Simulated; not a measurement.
# Au5Pt, a composed functional: a self-consistent calculation at fixed positions

Program: an electronic-structure code (development build), plane waves with its own PAW datasets. The cell is a known structure type with other elements put in, at an estimated volume. It was generated, and needn't be a real material.

## Input

Lengths are in Å, energies in eV and positions fractional. Keys for the starting density, mixing and convergence are left out.

```yaml
crystal:
  lattice:
    - [0.0, 3.746954, 3.746954]
    - [3.746954, 0.0, 3.746954]
    - [3.746954, 3.746954, 0.0]
  atoms:
    - { symbol: Au, position: [0.625, 0.625, 0.625] }
    - { symbol: Au, position: [0.125, 0.625, 0.625] }
    - { symbol: Au, position: [0.625, 0.625, 0.125] }
    - { symbol: Au, position: [0.625, 0.125, 0.625] }
    - { symbol: Pt, position: [0.0, 0.0, 0.0] }
    - { symbol: Au, position: [0.25, 0.25, 0.25] }
kpoints:
  mp_grid: { grid: [4, 4, 4], shift: [0.0, 0.0, 0.0] }
magnetization:
  spin_polarized: false
scf:
  occupations: { method: fermi_dirac }
  lower_state_search: "off"
hamiltonian:
  pseudopotentials: { kind: paw }
  xc: { exchange: pbe, correlation: lda }
basis:
  ecutwfc: 420
```

## Result

- Free energy: -78822.7056 eV per cell, -13137.1176 eV per atom (its zero depends on the PAW datasets)
- Energy extrapolated to zero smearing: -78822.6653 eV per cell
- Valence electrons: 113
- k-points at the start of the run: 8
- Spin: not polarised

Electrons near each atom are the smooth valence density's integral over a sphere (radii in Å: Au 1.40, Pt 1.40). The spheres may overlap, only waves up to 11 Å⁻¹ are summed, and the values aren't ionic charges.

| Atom | Electrons |
|---|---|
| Au 1 | 18.10 |
| Au 2 | 18.10 |
| Au 3 | 18.10 |
| Au 4 | 18.10 |
| Pt 5 | 16.74 |
| Au 6 | 17.71 |

Long-wave Fourier components of the smooth valence density, as its integral over the cell times exp(-iG·r), in electrons:

| h k l | d, Å | Re | Im |
|---|---|---|---|
| 0 0 1 | 4.327 | -7.02 | 6.13 |
| 0 1 0 | 4.327 | -7.02 | 6.13 |
| 1 0 0 | 4.327 | -7.02 | 6.13 |
| 1 1 1 | 4.327 | -7.02 | -6.13 |
| 0 1 1 | 3.747 | -0.86 | 0.00 |
| 1 0 1 | 3.747 | -0.86 | 0.00 |
| 1 1 0 | 3.747 | -0.86 | 0.00 |
| 0 1 -1 | 2.650 | 20.0 | 0.00 |
| 1 0 -1 | 2.650 | 20.0 | 0.00 |
| 1 1 2 | 2.650 | 20.0 | 0.00 |
| 1 2 1 | 2.650 | 20.0 | 0.00 |
| 1 -1 0 | 2.650 | 20.0 | 0.00 |
| 2 1 1 | 2.650 | 20.0 | 0.00 |
| 0 1 2 | 2.260 | 19.9 | 20.7 |

This state isn't known to be the ground state.
